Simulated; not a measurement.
# O4Hg2Rb3, a composed functional: a self-consistent calculation at fixed positions

Program: an electronic-structure code (development build), plane waves with its own PAW datasets. The cell is a crystal's, with a point defect. It was generated, and needn't be a real material.

## Input

Lengths are in Å, energies in eV and positions fractional. Keys for the starting density, mixing and convergence are left out.

```yaml
crystal:
  lattice:
    - [-2.062633, 2.182922, 7.084496]
    - [4.206841, -0.000614, 0.02464]
    - [-0.001228, 8.657207, 0.021961]
  atoms:
    - { symbol: O, position: [0.253685, 0.120818, 0.912576] }
    - { symbol: O, position: [0.276546, 0.14521, 0.43284] }
    - { symbol: O, position: [0.72858, 0.854629, 0.56408] }
    - { symbol: O, position: [0.73156, 0.856107, 0.051757] }
    - { symbol: Hg, position: [0.012777, 0.017739, 0.98373] }
    - { symbol: Hg, position: [0.991053, 0.001683, 0.499358] }
    - { symbol: Rb, position: [0.673976, 0.347933, 0.814574] }
    - { symbol: Rb, position: [0.326601, 0.671634, 0.173426] }
    - { symbol: Rb, position: [0.313423, 0.682237, 0.669126] }
kpoints:
  mp_grid: { grid: [3, 5, 2], shift: [0.0, 0.5, 0.0] }
magnetization:
  spin_polarized: false
scf:
  occupations: { method: cold, width: 0.0284 }
  lower_state_search: "off"
hamiltonian:
  pseudopotentials: { kind: paw }
  xc:
    exchange: { pbe: { weight: 1.0, kappa: 1.1, mu: 0.2499 } }
    correlation: pbe
basis:
  ecutwfc: 420
```

## Result

- Free energy: -39891.5953 eV per cell, -4432.3995 eV per atom (its zero depends on the PAW datasets)
- Energy extrapolated to zero smearing: -39891.5949 eV per cell
- Valence electrons: 91
- k-points at the start of the run: 16
- Spin: not polarised

Electrons near each atom are the smooth valence density's integral over a sphere (radii in Å: O 0.95, Hg 1.40, Rb 1.40). The spheres may overlap, only waves up to 11 Å⁻¹ are summed, and the values aren't ionic charges.

| Atom | Electrons |
|---|---|
| O 1 | 5.82 |
| O 2 | 5.50 |
| O 3 | 5.60 |
| O 4 | 5.50 |
| Hg 5 | 19.38 |
| Hg 6 | 18.97 |
| Rb 7 | 7.48 |
| Rb 8 | 7.46 |
| Rb 9 | 7.48 |

Long-wave Fourier components of the smooth valence density, as its integral over the cell times exp(-iG·r), in electrons:

| h k l | d, Å | Re | Im |
|---|---|---|---|
| 0 0 1 | 8.268 | 2.54 | 9.94 |
| 1 0 0 | 7.091 | 23.5 | -7.26 |
| 1 0 1 | 6.401 | -6.03 | 0.36 |
| 1 0 -1 | 4.734 | 3.94 | 1.07 |
| 1 0 2 | 4.146 | 36.6 | 9.21 |
| 0 0 2 | 4.134 | 33.8 | -0.48 |
| 0 1 0 | 4.046 | 35.4 | 4.13 |
| 1 -1 0 | 4.020 | 35.0 | 4.91 |
| 0 1 1 | 3.756 | 2.89 | -2.75 |
| 1 -1 1 | 3.747 | 4.14 | -2.63 |
| 2 0 1 | 3.677 | 4.23 | -9.47 |
| 2 0 0 | 3.545 | -1.25 | 2.28 |
| 0 1 -1 | 3.523 | -4.70 | -2.33 |
| 1 -1 -1 | 3.497 | -5.35 | -1.29 |

This state isn't known to be the ground state.
